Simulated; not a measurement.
# Na2MoCl5Br, r2SCAN: a self-consistent calculation at fixed positions

Program: an electronic-structure code (development build), plane waves with its own PAW datasets. The cell is a crystal's, with a point defect. It was generated, and needn't be a real material.

## Input

Lengths are in Å, energies in eV and positions fractional. Keys for the starting density, mixing and convergence are left out.

```yaml
crystal:
  lattice:
    - [0.023186, 4.854662, 4.90146]
    - [4.743539, -0.002054, 4.9267]
    - [4.800177, 4.93654, -0.058692]
  atoms:
    - { symbol: Na, position: [0.246081, 0.304926, 0.262067] }
    - { symbol: Na, position: [0.75531, 0.748514, 0.775575] }
    - { symbol: Mo, position: [0.021005, 0.974401, 0.968218] }
    - { symbol: Cl, position: [0.225771, 0.772295, 0.219037] }
    - { symbol: Cl, position: [0.251182, 0.786634, 0.750878] }
    - { symbol: Cl, position: [0.778523, 0.225328, 0.752576] }
    - { symbol: Cl, position: [0.738775, 0.266007, 0.206428] }
    - { symbol: Br, position: [0.193238, 0.234326, 0.799334] }
    - { symbol: Cl, position: [0.696794, 0.791723, 0.272069] }
kpoints:
  mp_grid: { grid: [3, 3, 3], shift: [0.5, 0.0, 0.5] }
magnetization:
  spin_polarized: false
scf:
  occupations: { method: gaussian, width: 0.0991 }
  lower_state_search: "off"
hamiltonian:
  pseudopotentials: { kind: paw }
  xc: r2scan
basis:
  ecutwfc: 500
```

## Result

- Free energy: -16163.8217 eV per cell, -1795.9802 eV per atom (its zero depends on the PAW datasets)
- Energy extrapolated to zero smearing: -16163.7969 eV per cell
- Valence electrons: 74
- k-points at the start of the run: 14
- Spin: not polarised

Electrons near each atom are the smooth valence density's integral over a sphere (radii in Å: Na 1.40, Mo 1.40, Cl 1.28, Br 1.40). The spheres may overlap, only waves up to 11 Å⁻¹ are summed, and the values aren't ionic charges.

| Atom | Electrons |
|---|---|
| Na 1 | 8.08 |
| Na 2 | 8.06 |
| Mo 3 | 13.58 |
| Cl 4 | 6.35 |
| Cl 5 | 6.65 |
| Cl 6 | 6.35 |
| Cl 7 | 6.27 |
| Br 8 | 6.44 |
| Cl 9 | 6.20 |

Long-wave Fourier components of the smooth valence density, as its integral over the cell times exp(-iG·r), in electrons:

| h k l | d, Å | Re | Im |
|---|---|---|---|
| 0 0 1 | 5.693 | 15.6 | 1.70 |
| 1 1 1 | 5.604 | 18.1 | 2.44 |
| 0 1 0 | 5.604 | 13.0 | 2.14 |
| 1 0 0 | 5.567 | 13.1 | -0.88 |
| 1 1 0 | 4.943 | 7.60 | -1.23 |
| 1 0 1 | 4.896 | 6.04 | 4.92 |
| 0 1 1 | 4.760 | 5.72 | 6.31 |
| 0 1 -1 | 3.508 | 14.6 | -3.80 |
| 2 1 1 | 3.449 | 14.6 | -6.41 |
| 1 1 2 | 3.441 | 12.5 | -5.78 |
| 1 0 -1 | 3.440 | 15.4 | -5.55 |
| 1 2 1 | 3.417 | 12.9 | -0.04 |
| 1 -1 0 | 3.385 | 12.4 | 1.35 |
| 1 1 -1 | 2.992 | 4.62 | -2.80 |

This state isn't known to be the ground state.
